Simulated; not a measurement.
# Ca3Li3N3, PBE: a self-consistent calculation at fixed positions

Program: an electronic-structure code (development build), plane waves with its own PAW datasets. The cell is a known structure type with other elements put in, at an estimated volume. It was generated, and needn't be a real material.

## Input

Lengths are in Å, energies in eV and positions fractional. Keys for the starting density, mixing and convergence are left out.

```yaml
crystal:
  lattice:
    - [2.160257, 3.741672, 0.0]
    - [-2.160257, 3.741672, 0.0]
    - [0.0, 0.0, 9.62547]
  atoms:
    - { symbol: Ca, position: [0.0, 0.0, 0.3342] }
    - { symbol: Ca, position: [0.0, 0.0, 0.6658] }
    - { symbol: Ca, position: [0.0, 0.0, 0.0] }
    - { symbol: Li, position: [0.6667, 0.6666, 0.208] }
    - { symbol: Li, position: [0.6666, 0.6667, 0.792] }
    - { symbol: Li, position: [0.3333, 0.3334, 0.5] }
    - { symbol: "N", position: [0.3333, 0.3334, 0.1533] }
    - { symbol: "N", position: [0.3334, 0.3333, 0.8467] }
    - { symbol: "N", position: [0.6667, 0.6666, 0.5] }
kpoints:
  mp_grid: { grid: [5, 5, 2], shift: [0.0, 0.0, 0.0] }
magnetization:
  spin_polarized: false
scf:
  occupations: { method: fermi_dirac }
  lower_state_search: "off"
hamiltonian:
  pseudopotentials: { kind: paw }
  xc: pbe
basis:
  ecutwfc: 420
```

## Result

- Free energy: -7216.3618 eV per cell, -801.8180 eV per atom (its zero depends on the PAW datasets)
- Energy extrapolated to zero smearing: -7216.3537 eV per cell
- Valence electrons: 54
- k-points at the start of the run: 26
- Spin: not polarised

Electrons near each atom are the smooth valence density's integral over a sphere (radii in Å: Ca 1.40, Li 1.40, N 1.02). The spheres may overlap, only waves up to 11 Å⁻¹ are summed, and the values aren't ionic charges.

| Atom | Electrons |
|---|---|
| Ca 1 | 8.42 |
| Ca 2 | 8.42 |
| Ca 3 | 8.36 |
| Li 4 | 2.64 |
| Li 5 | 2.64 |
| Li 6 | 2.65 |
| N 7 | 4.43 |
| N 8 | 4.43 |
| N 9 | 4.47 |

Long-wave Fourier components of the smooth valence density, as the integral over the cell of the density times exp(-iG·r), in electrons:

| h k l | d, Å | Re | Im |
|---|---|---|---|
| 0 0 1 | 9.626 | -0.71 | 0.00 |
| 0 0 2 | 4.813 | -0.26 | 0.00 |
| 1 0 0 | 3.742 | 10.4 | -1.85 |
| 0 1 0 | 3.742 | 10.4 | -1.85 |
| 1 1 0 | 3.742 | 10.4 | 1.85 |
| 1 0 1 | 3.487 | 0.18 | -4.67 |
| 1 0 -1 | 3.487 | 0.18 | -4.67 |
| 0 1 1 | 3.487 | 0.19 | -4.67 |
| 0 1 -1 | 3.487 | 0.18 | -4.67 |
| 1 1 1 | 3.487 | 0.18 | 4.67 |
| 1 1 -1 | 3.487 | 0.18 | 4.67 |
| 0 0 3 | 3.208 | 2.41 | 0.00 |
| 0 1 2 | 2.954 | 0.29 | 0.71 |
| 0 1 -2 | 2.954 | 0.29 | 0.71 |

This state isn't known to be the ground state.
